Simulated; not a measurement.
# Se2Cu3Cl2O6, r2SCAN: a self-consistent calculation at fixed positions

Program: an electronic-structure code (development build), plane waves with its own PAW datasets. The cell matches entry 2015726 of the Crystallography Open Database, at 1.050 times its volume per atom.

## Input

Lengths are in Å, energies in eV and positions fractional. Keys for the starting density, mixing and convergence are left out.

```yaml
crystal:
  lattice:
    - [4.539159, 3.158657, 0.0]
    - [4.539159, -3.158657, 0.0]
    - [2.665174, 0.0, -7.228926]
  atoms:
    - { symbol: Se, position: [0.84244, 0.84244, 0.73715] }
    - { symbol: Se, position: [0.15756, 0.15756, 0.26285] }
    - { symbol: Cu, position: [0.0, 0.0, 0.0] }
    - { symbol: Cu, position: [0.43034, 0.43034, 0.82039] }
    - { symbol: Cu, position: [0.56966, 0.56966, 0.17961] }
    - { symbol: Cl, position: [0.28908, 0.28908, 0.62983] }
    - { symbol: Cl, position: [0.71092, 0.71092, 0.37017] }
    - { symbol: O, position: [0.72895, 0.11095, 0.8494] }
    - { symbol: O, position: [0.88905, 0.27105, 0.1506] }
    - { symbol: O, position: [0.27105, 0.88905, 0.1506] }
    - { symbol: O, position: [0.11095, 0.72895, 0.8494] }
    - { symbol: O, position: [0.3508, 0.3508, 0.1343] }
    - { symbol: O, position: [0.6492, 0.6492, 0.8657] }
kpoints:
  mp_grid: { grid: [4, 4, 3], shift: [0.5, 0.5, 0.5] }
magnetization:
  spin_polarized: false
scf:
  occupations: { method: fermi_dirac }
  lower_state_search: "off"
hamiltonian:
  pseudopotentials: { kind: paw }
  xc: r2scan
basis:
  ecutwfc: 500
```

## Result

- Free energy: -36422.3735 eV per cell, -2801.7210 eV per atom (its zero depends on the PAW datasets)
- Energy extrapolated to zero smearing: -36422.2951 eV per cell
- Valence electrons: 139
- k-points at the start of the run: 16
- Spin: not polarised

Electrons near each atom are the smooth valence density's integral over a sphere (radii in Å: Se 1.40, Cu 1.40, Cl 1.28, O 0.95). The spheres may overlap, only waves up to 11 Å⁻¹ are summed, and the values aren't ionic charges.

| Atom | Electrons |
|---|---|
| Se 1 | 16.36 |
| Se 2 | 16.36 |
| Cu 3 | 18.79 |
| Cu 4 | 18.61 |
| Cu 5 | 18.61 |
| Cl 6 | 6.19 |
| Cl 7 | 6.19 |
| O 8 | 5.75 |
| O 9 | 5.75 |
| O 10 | 5.75 |
| O 11 | 5.75 |
| O 12 | 5.76 |
| O 13 | 5.76 |

Long-wave Fourier components of the smooth valence density, as its integral over the cell times exp(-iG·r), in electrons:

| h k l | d, Å | Re | Im |
|---|---|---|---|
| 0 0 1 | 7.229 | 43.3 | 0.00 |
| 0 1 0 | 5.074 | -1.35 | 0.00 |
| 1 0 0 | 5.074 | -1.35 | 0.00 |
| 1 0 1 | 4.625 | -6.72 | 0.00 |
| 0 1 1 | 4.625 | -6.72 | 0.00 |
| 1 1 1 | 4.394 | -19.5 | 0.00 |
| 1 1 0 | 4.259 | 26.2 | 0.00 |
| 0 1 -1 | 3.801 | 14.0 | 0.00 |
| 1 0 -1 | 3.801 | 14.0 | 0.00 |
| 0 0 2 | 3.615 | -35.1 | 0.00 |
| 1 1 2 | 3.396 | -7.59 | 0.00 |
| 1 0 2 | 3.281 | 13.7 | 0.00 |
| 0 1 2 | 3.281 | 13.7 | 0.00 |
| 1 1 -1 | 3.215 | 81.5 | 0.00 |

This state isn't known to be the ground state.
